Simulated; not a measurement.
# B8Mo2Th2, PBE: a self-consistent calculation at fixed positions

Program: an electronic-structure code (development build), plane waves with its own PAW datasets. The cell is strained, with displaced atoms. It was generated, and needn't be a real material.

## Input

Lengths are in Å, energies in eV and positions fractional. Keys for the starting density, mixing and convergence are left out.

```yaml
crystal:
  lattice:
    - [3.743234, 4.790244, 3.5e-05]
    - [3.713063, -4.766874, 0.012152]
    - [-0.006143, 0.004731, -3.726596]
  atoms:
    - { symbol: B, position: [0.362879, 0.364892, 0.498538] }
    - { symbol: B, position: [0.612833, 0.611458, 0.487549] }
    - { symbol: Mo, position: [0.155738, 0.154461, 0.004225] }
    - { symbol: Mo, position: [0.818844, 0.821858, 0.988804] }
    - { symbol: B, position: [0.092061, 0.904463, 0.49118] }
    - { symbol: B, position: [0.887443, 0.107188, 0.498689] }
    - { symbol: B, position: [0.387324, 0.064585, 0.487388] }
    - { symbol: B, position: [0.606773, 0.919645, 0.494823] }
    - { symbol: B, position: [0.084023, 0.399927, 0.501136] }
    - { symbol: B, position: [0.914223, 0.602268, 0.504403] }
    - { symbol: Th, position: [0.296491, 0.683881, 0.989792] }
    - { symbol: Th, position: [0.705089, 0.308747, 0.011837] }
kpoints:
  mp_grid: { grid: [3, 3, 5], shift: [0.5, 0.0, 0.0] }
magnetization:
  spin_polarized: false
scf:
  occupations: { method: fermi_dirac }
  lower_state_search: "off"
hamiltonian:
  pseudopotentials: { kind: paw }
  xc: pbe
basis:
  ecutwfc: 420
```

## Result

- Free energy: -37632.4963 eV per cell, -3136.0414 eV per atom (its zero depends on the PAW datasets)
- Energy extrapolated to zero smearing: -37632.4332 eV per cell
- Valence electrons: 76
- k-points at the start of the run: 23
- Spin: not polarised

Electrons near each atom are the smooth valence density's integral over a sphere (radii in Å: B 1.15, Mo 1.40, Th 1.40). The spheres may overlap, only waves up to 11 Å⁻¹ are summed, and the values aren't ionic charges.

| Atom | Electrons |
|---|---|
| B 1 | 3.20 |
| B 2 | 3.17 |
| Mo 3 | 13.04 |
| Mo 4 | 13.03 |
| B 5 | 3.19 |
| B 6 | 3.20 |
| B 7 | 3.16 |
| B 8 | 3.20 |
| B 9 | 3.25 |
| B 10 | 3.20 |
| Th 11 | 8.80 |
| Th 12 | 8.82 |

Long-wave Fourier components of the smooth valence density, as its integral over the cell times exp(-iG·r), in electrons:

| h k l | d, Å | Re | Im |
|---|---|---|---|
| 1 0 0 | 5.897 | 7.49 | 0.90 |
| 0 1 0 | 5.861 | 6.02 | 0.56 |
| 1 -1 0 | 4.779 | 12.2 | 0.62 |
| 1 1 0 | 3.728 | -1.74 | -1.41 |
| 0 0 1 | 3.727 | 15.3 | -0.08 |
| 1 0 -1 | 3.152 | 5.17 | 0.34 |
| 0 1 -1 | 3.151 | 5.58 | 0.68 |
| 1 0 1 | 3.149 | 4.84 | 1.01 |
| 0 1 1 | 3.139 | 3.18 | 0.57 |
| 2 0 0 | 2.948 | -11.3 | -1.06 |
| 1 -1 1 | 2.942 | 7.67 | 0.39 |
| 2 -1 0 | 2.936 | 9.97 | 0.09 |
| 1 -1 -1 | 2.935 | 8.53 | -0.14 |
| 0 2 0 | 2.930 | -9.10 | -1.23 |

This state isn't known to be the ground state.
